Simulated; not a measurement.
# O4Na4Cr4, PBE +U: a self-consistent calculation at fixed positions

Program: an electronic-structure code (development build), plane waves with its own PAW datasets. The cell is a known structure type with other elements put in, at an estimated volume. It was generated, and needn't be a real material.

## Input

Lengths are in Å, energies in eV and positions fractional. Keys for the starting density, mixing and convergence are left out.

```yaml
crystal:
  lattice:
    - [0.0, 0.0, 4.58282961]
    - [4.35221645, -4.35221645, 2.2914148]
    - [4.35221645, 4.35221645, -2.2914148]
  atoms:
    - { symbol: O, position: [0.75, 0.18, 0.18] }
    - { symbol: O, position: [0.07, 0.18, 0.82] }
    - { symbol: O, position: [0.75, 0.82, 0.82] }
    - { symbol: O, position: [0.43, 0.82, 0.18] }
    - { symbol: Na, position: [0.25, 0.18, 0.18] }
    - { symbol: Na, position: [0.57, 0.18, 0.82] }
    - { symbol: Na, position: [0.25, 0.82, 0.82] }
    - { symbol: Na, position: [0.93, 0.82, 0.18] }
    - { symbol: Cr, position: [0.897, 0.203, 0.497] }
    - { symbol: Cr, position: [0.9, 0.497, 0.797] }
    - { symbol: Cr, position: [0.603, 0.797, 0.503] }
    - { symbol: Cr, position: [0.6, 0.503, 0.203] }
kpoints:
  mp_grid: { grid: [5, 3, 3], shift: [0.5, 0.0, 0.0] }
magnetization:
  spin_polarized: true
scf:
  occupations: { method: fermi_dirac }
hamiltonian:
  pseudopotentials: { kind: paw }
  xc: pbe
  hubbard:
    projectors: all-electron-ortho-atomic
    sites: [{ species: Cr, l: d, u_eff: 2.7 }]
basis:
  ecutwfc: 420
```

## Result

- Free energy: -21721.1749 eV per cell, -1810.0979 eV per atom (its zero depends on the PAW datasets)
- Energy extrapolated to zero smearing: -21721.1184 eV per cell
- Valence electrons: 116
- k-points at the start of the run: 23 (the crystal's symmetry wasn't imposed)
- Spin: collinear
- Total spin moment of the cell: about 0.0 μB

Electrons near each atom are the smooth valence density's integral over a sphere (radii in Å: O 0.95, Na 1.40, Cr 1.40). The spheres may overlap, only waves up to 11 Å⁻¹ are summed, and the values aren't ionic charges. The spin moments are the program's own, from other spheres that don't overlap.

| Atom | Electrons | Spin moment, μB |
|---|---|---|
| O 1 | 5.72 | 0.01 |
| O 2 | 5.71 | 0.06 |
| O 3 | 5.72 | -0.01 |
| O 4 | 5.71 | -0.06 |
| Na 5 | 8.64 | 0.00 |
| Na 6 | 8.65 | 0.00 |
| Na 7 | 8.64 | 0.00 |
| Na 8 | 8.65 | 0.00 |
| Cr 9 | 13.47 | -3.00 |
| Cr 10 | 13.47 | -3.00 |
| Cr 11 | 13.47 | 3.00 |
| Cr 12 | 13.47 | 3.00 |

Long-wave Fourier components of the smooth valence density, as its integral over the cell times exp(-iG·r), in electrons:

| h k l | d, Å | Re | Im |
|---|---|---|---|
| 0 0 1 | 6.155 | 6.05 | 0.00 |
| 0 1 0 | 6.155 | 6.04 | 0.00 |
| 0 1 1 | 4.352 | -3.65 | 0.00 |
| 0 1 -1 | 4.352 | -3.53 | 0.00 |
| 1 0 0 | 4.055 | 0.00 | 23.8 |
| 1 0 -1 | 4.055 | 0.00 | -23.7 |
| 1 1 0 | 4.055 | 0.00 | -23.7 |
| 1 1 -1 | 4.055 | 0.00 | 23.8 |
| 0 0 2 | 3.078 | -25.7 | 0.00 |
| 0 2 0 | 3.078 | -25.7 | 0.00 |
| 1 0 1 | 2.967 | 0.00 | 1.50 |
| 1 -1 0 | 2.967 | 0.00 | 2.24 |
| 1 1 1 | 2.967 | 0.00 | -2.26 |
| 1 -1 -1 | 2.967 | 0.00 | -1.54 |

This state isn't known to be the ground state.
